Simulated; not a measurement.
# Cl3, revPBE: a self-consistent calculation at fixed positions

Program: an electronic-structure code (development build), plane waves with its own PAW datasets. The system is an isolated atom, molecule or cluster in a periodic box.

## Input

Lengths are in Å, energies in eV and positions fractional. Keys for the starting density, mixing and convergence are left out.

```yaml
crystal:
  lattice:
    - [14.695393, 0.0, 0.0]
    - [0.0, 14.695393, 0.0]
    - [0.0, 0.0, 14.695393]
  atoms:
    - { symbol: Cl, position: [0.5, 0.5, 0.5] }
    - { symbol: Cl, position: [0.618089931, 0.5, 0.581922589] }
    - { symbol: Cl, position: [0.381910069, 0.5, 0.581922589] }
kpoints:
  mp_grid: { grid: [1, 1, 1], shift: [0.0, 0.0, 0.0] }
magnetization:
  spin_polarized: false
scf:
  occupations: { method: fermi_dirac, width: 0.0409 }
  lower_state_search: "off"
hamiltonian:
  pseudopotentials: { kind: paw }
  xc: revpbe
basis:
  ecutwfc: 420
```

## Result

- Free energy: -3245.2316 eV per cell, -1081.7439 eV per atom (its zero depends on the PAW datasets)
- Energy extrapolated to zero smearing: -3245.2032 eV per cell
- Valence electrons: 21
- k-points at the start of the run: 1
- Spin: not polarised

Electrons near each atom are the smooth valence density's integral over a sphere (radii in Å: Cl 1.28). The spheres may overlap, only waves up to 11 Å⁻¹ are summed, and the values aren't ionic charges.

| Atom | Electrons |
|---|---|
| Cl 1 | 6.21 |
| Cl 2 | 6.14 |
| Cl 3 | 6.14 |

Long-wave Fourier components of the smooth valence density, as its integral over the cell times exp(-iG·r), in electrons:

| h k l | d, Å | Re | Im |
|---|---|---|---|
| 0 0 1 | 14.695 | -18.6 | 6.74 |
| 0 1 0 | 14.695 | -20.3 | 0.00 |
| 1 0 0 | 14.695 | -16.8 | 0.00 |
| 0 1 1 | 10.391 | 18.0 | -6.53 |
| 0 1 -1 | 10.391 | 18.0 | 6.53 |
| 1 0 1 | 10.391 | 15.0 | -4.84 |
| 1 0 -1 | 10.391 | 15.0 | 4.84 |
| 1 1 0 | 10.391 | 16.2 | 0.00 |
| 1 -1 0 | 10.391 | 16.2 | 0.00 |
| 1 1 1 | 8.484 | -14.5 | 4.69 |
| 1 1 -1 | 8.484 | -14.5 | -4.69 |
| 1 -1 1 | 8.484 | -14.5 | 4.69 |
| 1 -1 -1 | 8.484 | -14.5 | -4.69 |
| 0 0 2 | 7.348 | 12.5 | -10.7 |

This state isn't known to be the ground state.
